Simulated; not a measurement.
# PaNa3F8, r2SCAN: a self-consistent calculation at fixed positions

Program: an electronic-structure code (development build), plane waves with its own PAW datasets. The cell is a known structure type with other elements put in, at an estimated volume, with no exact symmetry. It was generated, and needn't be a real material.

## Input

Lengths are in Å, energies in eV and positions fractional. Keys for the starting density, mixing and convergence are left out.

```yaml
crystal:
  lattice:
    - [0.03779813, 5.68973639, 0.05081574]
    - [5.44272281, 0.03779813, -0.07249386]
    - [2.81252337, 2.81311444, -5.44098534]
  atoms:
    - { symbol: Pa, position: [0.961352, 0.985899, 0.016593] }
    - { symbol: Na, position: [0.26017, 0.750761, 0.501315] }
    - { symbol: Na, position: [0.785142, 0.284842, 0.485423] }
    - { symbol: Na, position: [0.542903, 0.527841, 0.986053] }
    - { symbol: F, position: [0.310028, 0.323411, 0.780826] }
    - { symbol: F, position: [0.316939, 0.865281, 0.777717] }
    - { symbol: F, position: [0.915768, 0.927724, 0.704358] }
    - { symbol: F, position: [0.845806, 0.3832, 0.787322] }
    - { symbol: F, position: [0.678702, 0.088462, 0.253829] }
    - { symbol: F, position: [0.648979, 0.655309, 0.226079] }
    - { symbol: F, position: [0.150262, 0.583055, 0.235012] }
    - { symbol: F, position: [0.088485, 0.084744, 0.287954] }
kpoints:
  mp_grid: { grid: [4, 4, 4], shift: [0.0, 0.0, 0.5] }
magnetization:
  spin_polarized: false
scf:
  occupations: { method: fermi_dirac, width: 0.0113 }
  lower_state_search: "off"
hamiltonian:
  pseudopotentials: { kind: paw }
  xc: r2scan
basis:
  ecutwfc: 500
```

## Result

- Free energy: -24619.3375 eV per cell, -2051.6115 eV per atom (its zero depends on the PAW datasets)
- Energy extrapolated to zero smearing: -24619.3375 eV per cell
- Valence electrons: 96
- k-points at the start of the run: 32
- Spin: not polarised

Electrons near each atom are the smooth valence density's integral over a sphere (radii in Å: Pa 1.40, Na 1.40, F 0.96). The spheres may overlap, only waves up to 11 Å⁻¹ are summed, and the values aren't ionic charges.

| Atom | Electrons |
|---|---|
| Pa 1 | 9.70 |
| Na 2 | 8.33 |
| Na 3 | 8.41 |
| Na 4 | 8.40 |
| F 5 | 6.73 |
| F 6 | 6.72 |
| F 7 | 6.73 |
| F 8 | 6.74 |
| F 9 | 6.80 |
| F 10 | 6.80 |
| F 11 | 6.71 |
| F 12 | 6.71 |

Long-wave Fourier components of the smooth valence density, as its integral over the cell times exp(-iG·r), in electrons:

| h k l | d, Å | Re | Im |
|---|---|---|---|
| 0 0 1 | 5.428 | 2.79 | -1.17 |
| 1 0 0 | 5.078 | 9.02 | 2.73 |
| 1 0 1 | 5.001 | 2.67 | 3.01 |
| 0 1 1 | 4.917 | 0.47 | 0.98 |
| 0 1 0 | 4.813 | 3.08 | 1.67 |
| 1 1 1 | 3.960 | 0.30 | 1.68 |
| 1 -1 0 | 3.905 | 1.06 | 4.43 |
| 1 -1 -1 | 3.219 | 14.2 | -0.39 |
| 1 1 2 | 3.209 | 29.5 | -3.17 |
| 1 1 0 | 3.189 | 27.2 | -5.58 |
| 1 -1 1 | 3.123 | 29.2 | -0.98 |
| 1 0 -1 | 3.079 | -11.2 | 2.38 |
| 0 1 2 | 3.051 | 1.68 | -0.35 |
| 1 0 2 | 3.028 | -2.34 | 1.44 |

This state isn't known to be the ground state.
